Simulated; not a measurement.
# S8Tl4, PBEsol: a self-consistent calculation at fixed positions

Program: an electronic-structure code (development build), plane waves with its own PAW datasets. The cell is a slab in vacuum. It was generated, and needn't be a real material.

## Input

Lengths are in Å, energies in eV and positions fractional. Keys for the starting density, mixing and convergence are left out.

```yaml
crystal:
  lattice:
    - [6.562959, 0.0, 0.0]
    - [0.160174, 6.312222, 0.0]
    - [0.0, 0.0, 17.078448]
  atoms:
    - { symbol: S, position: [0.38131, 0.403578, 0.056931] }
    - { symbol: S, position: [0.622537, 0.873826, 0.318293] }
    - { symbol: S, position: [0.077246, 0.578748, 0.251123] }
    - { symbol: S, position: [0.914833, 0.084608, 0.135274] }
    - { symbol: S, position: [0.590772, 0.58241, 0.136788] }
    - { symbol: S, position: [0.424475, 0.079698, 0.244129] }
    - { symbol: S, position: [0.900227, 0.37985, 0.323843] }
    - { symbol: S, position: [0.09646, 0.880508, 0.05291] }
    - { symbol: Tl, position: [0.981029, 0.981633, 0.275451] }
    - { symbol: Tl, position: [0.023983, 0.45658, 0.089225] }
    - { symbol: Tl, position: [0.51413, 0.021871, 0.086732] }
    - { symbol: Tl, position: [0.484394, 0.47027, 0.286484] }
kpoints:
  mp_grid: { grid: [3, 3, 1], shift: [0.0, 0.0, 0.0] }
magnetization:
  spin_polarized: false
scf:
  occupations: { method: fermi_dirac }
  lower_state_search: "off"
hamiltonian:
  pseudopotentials: { kind: paw }
  xc: pbesol
basis:
  ecutwfc: 420
```

## Result

- Free energy: -52260.1659 eV per cell, -4355.0138 eV per atom (its zero depends on the PAW datasets)
- Energy extrapolated to zero smearing: -52260.0472 eV per cell
- Valence electrons: 100
- k-points at the start of the run: 5
- Spin: not polarised

Electrons near each atom are the smooth valence density's integral over a sphere (radii in Å: S 1.32, Tl 1.40). The spheres may overlap, only waves up to 11 Å⁻¹ are summed, and the values aren't ionic charges.

| Atom | Electrons |
|---|---|
| S 1 | 5.29 |
| S 2 | 5.22 |
| S 3 | 5.29 |
| S 4 | 5.31 |
| S 5 | 5.15 |
| S 6 | 5.23 |
| S 7 | 5.25 |
| S 8 | 5.14 |
| Tl 9 | 11.35 |
| Tl 10 | 11.34 |
| Tl 11 | 11.27 |
| Tl 12 | 11.29 |

Long-wave Fourier components of the smooth valence density, as its integral over the cell times exp(-iG·r), in electrons:

| h k l | d, Å | Re | Im |
|---|---|---|---|
| 0 0 1 | 17.078 | 30.5 | -73.2 |
| 0 0 2 | 8.539 | -21.9 | -21.7 |
| 1 0 0 | 6.561 | 0.79 | 0.37 |
| 0 1 0 | 6.312 | -0.21 | -4.55 |
| 1 0 1 | 6.125 | 3.42 | -6.24 |
| 1 0 -1 | 6.125 | -2.25 | -5.08 |
| 0 1 1 | 5.921 | -1.72 | -2.79 |
| 0 1 -1 | 5.921 | 3.84 | -3.06 |
| 0 0 3 | 5.693 | 15.4 | -5.26 |
| 1 0 2 | 5.203 | -4.39 | -5.73 |
| 1 0 -2 | 5.203 | 3.65 | -4.25 |
| 0 1 2 | 5.076 | -3.48 | -2.50 |
| 0 1 -2 | 5.076 | 2.78 | 0.55 |
| 1 1 0 | 4.607 | -0.65 | 6.22 |

This state isn't known to be the ground state.
